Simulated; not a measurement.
# N8Be4Si4, r2SCAN: a self-consistent calculation at fixed positions

Program: an electronic-structure code (development build), plane waves with its own PAW datasets. The cell is strained, with displaced atoms. It was generated, and needn't be a real material.

## Input

Lengths are in Å, energies in eV and positions fractional. Keys for the starting density, mixing and convergence are left out.

```yaml
crystal:
  lattice:
    - [5.11917, 0.100766, 0.131829]
    - [0.116356, 5.496047, 0.004702]
    - [0.123803, 0.003824, 4.835085]
  atoms:
    - { symbol: "N", position: [0.071255, 0.14211, 0.403087] }
    - { symbol: "N", position: [0.927291, 0.9023, 0.875939] }
    - { symbol: "N", position: [0.441969, 0.604462, 0.882578] }
    - { symbol: "N", position: [0.569416, 0.368899, 0.37089] }
    - { symbol: Be, position: [0.109159, 0.614666, 0.973597] }
    - { symbol: Be, position: [0.908708, 0.36126, 0.506659] }
    - { symbol: Be, position: [0.398137, 0.094706, 0.512496] }
    - { symbol: Be, position: [0.611192, 0.868736, 0.000646] }
    - { symbol: "N", position: [0.105778, 0.623689, 0.408806] }
    - { symbol: "N", position: [0.903284, 0.376257, 0.889695] }
    - { symbol: "N", position: [0.413783, 0.152348, 0.877157] }
    - { symbol: "N", position: [0.562629, 0.887127, 0.370043] }
    - { symbol: Si, position: [0.098579, 0.105854, 0.982056] }
    - { symbol: Si, position: [0.920783, 0.851116, 0.507387] }
    - { symbol: Si, position: [0.418013, 0.634172, 0.513887] }
    - { symbol: Si, position: [0.535621, 0.386807, 0.015379] }
kpoints:
  mp_grid: { grid: [4, 4, 4], shift: [0.5, 0.0, 0.5] }
magnetization:
  spin_polarized: false
scf:
  occupations: { method: fermi_dirac }
  lower_state_search: "off"
hamiltonian:
  pseudopotentials: { kind: paw }
  xc: r2scan
basis:
  ecutwfc: 500
```

## Result

- Free energy: -6022.9162 eV per cell, -376.4323 eV per atom (its zero depends on the PAW datasets)
- Energy extrapolated to zero smearing: -6022.9162 eV per cell
- Valence electrons: 64
- k-points at the start of the run: 32
- Spin: not polarised

Electrons near each atom are the smooth valence density's integral over a sphere (radii in Å: N 1.02, Be 1.31, Si 1.40). The spheres may overlap, only waves up to 11 Å⁻¹ are summed, and the values aren't ionic charges.

| Atom | Electrons |
|---|---|
| N 1 | 5.20 |
| N 2 | 5.44 |
| N 3 | 5.58 |
| N 4 | 5.27 |
| Be 5 | 2.83 |
| Be 6 | 3.54 |
| Be 7 | 3.68 |
| Be 8 | 2.95 |
| N 9 | 5.39 |
| N 10 | 5.15 |
| N 11 | 5.42 |
| N 12 | 5.27 |
| Si 13 | 5.74 |
| Si 14 | 5.28 |
| Si 15 | 5.72 |
| Si 16 | 6.85 |

Long-wave Fourier components of the smooth valence density, as the integral over the cell of the density times exp(-iG·r), in electrons:

| h k l | d, Å | Re | Im |
|---|---|---|---|
| 0 1 0 | 5.493 | -0.59 | -1.71 |
| 1 0 0 | 5.111 | -1.21 | -1.39 |
| 0 0 1 | 4.830 | -0.49 | 1.26 |
| 1 1 0 | 3.820 | 3.50 | 0.45 |
| 1 -1 0 | 3.668 | 3.08 | 0.39 |
| 0 1 1 | 3.627 | -0.33 | -2.72 |
| 0 1 -1 | 3.627 | -0.74 | -2.57 |
| 1 0 1 | 3.604 | -1.04 | 3.03 |
| 1 0 -1 | 3.424 | -0.92 | -0.16 |
| 1 1 1 | 3.054 | 0.55 | -0.03 |
| 1 -1 1 | 2.974 | 3.14 | 0.40 |
| 1 1 -1 | 2.942 | 0.89 | -1.21 |
| 1 -1 -1 | 2.871 | 1.44 | -3.02 |
| 0 2 0 | 2.746 | 0.63 | 0.06 |

This state isn't known to be the ground state.
